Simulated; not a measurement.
# Pb2Ag2Br2O2, HSE06: a self-consistent calculation at fixed positions

Program: an electronic-structure code (development build), plane waves with its own PAW datasets. The cell is strained, with displaced atoms. It was generated, and needn't be a real material.

## Input

Lengths are in Å, energies in eV and positions fractional. Keys for the starting density, mixing and convergence are left out.

```yaml
crystal:
  lattice:
    - [3.988302, 0.118288, 0.004712]
    - [0.118288, 4.07633, -0.035566]
    - [0.013103, -0.098899, 11.573529]
  atoms:
    - { symbol: Pb, position: [0.265017, 0.291172, 0.891228] }
    - { symbol: Pb, position: [0.741658, 0.770719, 0.109144] }
    - { symbol: Ag, position: [0.224635, 0.271185, 0.337158] }
    - { symbol: Ag, position: [0.769256, 0.765115, 0.653801] }
    - { symbol: Br, position: [0.309319, 0.231918, 0.594924] }
    - { symbol: Br, position: [0.81895, 0.774774, 0.408634] }
    - { symbol: O, position: [0.724634, 0.311997, 0.010867] }
    - { symbol: O, position: [0.227559, 0.774526, 0.003719] }
kpoints:
  mp_grid: { grid: [3, 3, 1], shift: [0, 0, 0] }
magnetization:
  spin_polarized: false
scf:
  occupations: { method: gaussian, width: 0.1988 }
hamiltonian:
  pseudopotentials: { kind: paw }
  xc: hse06
total_charge: 1
basis:
  ecutwfc: 420
```

## Result

The hybrid ran on the mesh above. Its free energy and density were then corrected to a 5×5×2 mesh, by adding the change that a PBE run showed between the two meshes.

- Free energy: -45718.0787 eV per cell, -5714.7598 eV per atom (its zero depends on the PAW datasets)
- Valence electrons: 91
- k-points at the start of the run: 5
- Spin: not polarised

Electrons near each atom are the smooth valence density's integral over a sphere (radii in Å: Pb 1.40, Ag 1.40, Br 1.40, O 0.95). The spheres may overlap, only waves up to 11 Å⁻¹ are summed, and the values aren't ionic charges.

| Atom | Electrons |
|---|---|
| Pb 1 | 11.78 |
| Pb 2 | 11.84 |
| Ag 3 | 17.79 |
| Ag 4 | 17.79 |
| Br 5 | 6.00 |
| Br 6 | 6.00 |
| O 7 | 5.59 |
| O 8 | 5.57 |

Long-wave Fourier components of the smooth valence density, as its integral over the cell times exp(-iG·r), in electrons:

| h k l | d, Å | Re | Im |
|---|---|---|---|
| 0 0 1 | 11.572 | 1.25 | -1.02 |
| 0 0 2 | 5.786 | 6.55 | -1.95 |
| 0 1 0 | 4.071 | -1.75 | 0.56 |
| 1 0 0 | 3.983 | 2.93 | -0.05 |
| 0 1 -1 | 3.861 | 5.83 | -0.85 |
| 0 0 3 | 3.857 | 32.0 | 1.02 |
| 0 1 1 | 3.819 | -11.3 | 0.29 |
| 1 0 1 | 3.770 | -11.7 | -3.18 |
| 1 0 -1 | 3.763 | 4.69 | 1.76 |
| 0 1 -2 | 3.357 | -34.5 | 7.49 |
| 0 1 2 | 3.302 | 33.0 | -3.75 |
| 1 0 2 | 3.286 | 33.3 | 3.92 |
| 1 0 -2 | 3.276 | -36.7 | -1.22 |
| 1 1 0 | 2.934 | -34.8 | 6.52 |

This state isn't known to be the ground state.
